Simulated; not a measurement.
# LuHg, PBE: a self-consistent calculation at fixed positions

Program: an electronic-structure code (development build), plane waves with its own PAW datasets. The cell is a known structure type with other elements put in, at an estimated volume. It was generated, and needn't be a real material.

## Input

Lengths are in Å, energies in eV and positions fractional. Keys for the starting density, mixing and convergence are left out.

```yaml
crystal:
  lattice:
    - [3.837578, 0.0, 0.0]
    - [0.0, 3.837578, 0.0]
    - [0.0, 0.0, 3.837578]
  atoms:
    - { symbol: Lu, position: [0.0, 0.0, 0.0] }
    - { symbol: Hg, position: [0.5, 0.5, 0.5] }
kpoints:
  mp_grid: { grid: [5, 5, 5], shift: [0.0, 0.0, 0.0] }
magnetization:
  spin_polarized: false
scf:
  occupations: { method: fermi_dirac }
  lower_state_search: "off"
hamiltonian:
  pseudopotentials: { kind: paw }
  xc: pbe
basis:
  ecutwfc: 420
```

## Result

- Free energy: -28546.5362 eV per cell, -14273.2681 eV per atom (its zero depends on the PAW datasets)
- Energy extrapolated to zero smearing: -28546.4981 eV per cell
- Valence electrons: 45
- k-points at the start of the run: 10
- Spin: not polarised

Electrons near each atom are the smooth valence density's integral over a sphere (radii in Å: Lu 1.40, Hg 1.40). The spheres may overlap, only waves up to 11 Å⁻¹ are summed, and the values aren't ionic charges.

| Atom | Electrons |
|---|---|
| Lu 1 | 22.65 |
| Hg 2 | 18.56 |

Long-wave Fourier components of the smooth valence density, as its integral over the cell times exp(-iG·r), in electrons:

| h k l | d, Å | Re | Im |
|---|---|---|---|
| 0 0 1 | 3.838 | 4.46 | 0.00 |
| 0 1 0 | 3.838 | 4.46 | 0.00 |
| 1 0 0 | 3.838 | 4.46 | 0.00 |
| 0 1 1 | 2.714 | 27.4 | 0.00 |
| 0 1 -1 | 2.714 | 27.4 | 0.00 |
| 1 0 1 | 2.714 | 27.4 | 0.00 |
| 1 0 -1 | 2.714 | 27.4 | 0.00 |
| 1 1 0 | 2.714 | 27.4 | 0.00 |
| 1 -1 0 | 2.714 | 27.4 | 0.00 |
| 1 1 1 | 2.216 | 4.96 | 0.00 |
| 1 1 -1 | 2.216 | 4.96 | 0.00 |
| 1 -1 1 | 2.216 | 4.96 | 0.00 |
| 1 -1 -1 | 2.216 | 4.96 | 0.00 |
| 0 0 2 | 1.919 | 19.3 | 0.00 |

This state isn't known to be the ground state.
